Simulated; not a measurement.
# Sr2Cl2F8, PBE: a self-consistent calculation at fixed positions

Program: an electronic-structure code (development build), plane waves with its own PAW datasets. The cell is a known structure type with other elements put in, then strained and with its atoms displaced. It was generated, and needn't be a real material.

## Input

Lengths are in Å, energies in eV and positions fractional. Keys for the starting density, mixing and convergence are left out.

```yaml
crystal:
  lattice:
    - [4.161491, -9.0e-06, 0.073486]
    - [2.080763, -7.73279, 0.107071]
    - [-0.105236, 0.054736, -6.001089]
  atoms:
    - { symbol: Sr, position: [0.338206, 0.29888, 0.960305] }
    - { symbol: Sr, position: [0.625214, 0.672049, 0.424887] }
    - { symbol: Cl, position: [0.916823, 0.172885, 0.41571] }
    - { symbol: Cl, position: [0.125203, 0.782758, 0.911753] }
    - { symbol: F, position: [0.839317, 0.332852, 0.692504] }
    - { symbol: F, position: [0.183529, 0.64632, 0.220293] }
    - { symbol: F, position: [0.047708, 0.952714, 0.571736] }
    - { symbol: F, position: [0.977434, 0.076552, 0.08658] }
    - { symbol: F, position: [0.813279, 0.400012, 0.237389] }
    - { symbol: F, position: [0.224386, 0.597807, 0.730134] }
    - { symbol: F, position: [0.409401, 0.190147, 0.363355] }
    - { symbol: F, position: [0.544359, 0.796394, 0.850353] }
kpoints:
  mp_grid: { grid: [5, 3, 3], shift: [0.0, 0.0, 0.5] }
magnetization:
  spin_polarized: false
scf:
  occupations: { method: fermi_dirac }
  lower_state_search: "off"
hamiltonian:
  pseudopotentials: { kind: paw }
  xc: pbe
basis:
  ecutwfc: 420
```

## Result

- Free energy: -15711.6097 eV per cell, -1309.3008 eV per atom (its zero depends on the PAW datasets)
- Energy extrapolated to zero smearing: -15711.5173 eV per cell
- Valence electrons: 90
- k-points at the start of the run: 23
- Spin: not polarised

Electrons near each atom are the smooth valence density's integral over a sphere (radii in Å: Sr 1.40, Cl 1.28, F 0.96). The spheres may overlap, only waves up to 11 Å⁻¹ are summed, and the values aren't ionic charges.

| Atom | Electrons |
|---|---|
| Sr 1 | 7.91 |
| Sr 2 | 8.02 |
| Cl 3 | 6.09 |
| Cl 4 | 6.36 |
| F 5 | 6.67 |
| F 6 | 6.73 |
| F 7 | 6.59 |
| F 8 | 6.60 |
| F 9 | 6.68 |
| F 10 | 6.70 |
| F 11 | 6.62 |
| F 12 | 6.65 |

Long-wave Fourier components of the smooth valence density, as its integral over the cell times exp(-iG·r), in electrons:

| h k l | d, Å | Re | Im |
|---|---|---|---|
| 0 1 0 | 7.732 | -3.99 | -1.57 |
| 0 0 1 | 5.997 | -1.57 | -2.15 |
| 0 1 -1 | 4.781 | 8.81 | 1.19 |
| 0 1 1 | 4.698 | -10.1 | 2.52 |
| 1 0 0 | 4.017 | 9.80 | -5.15 |
| 1 1 0 | 4.016 | 15.5 | -5.24 |
| 0 2 0 | 3.866 | -16.3 | -6.25 |
| 1 1 -1 | 3.398 | -1.07 | 5.31 |
| 1 0 -1 | 3.384 | -4.17 | -6.70 |
| 1 0 1 | 3.293 | 2.99 | -8.93 |
| 1 1 1 | 3.279 | -2.46 | 8.11 |
| 0 2 -1 | 3.277 | 10.4 | 8.24 |
| 1 -1 0 | 3.238 | -2.13 | 3.55 |
| 1 2 0 | 3.236 | 1.69 | 1.80 |

This state isn't known to be the ground state.
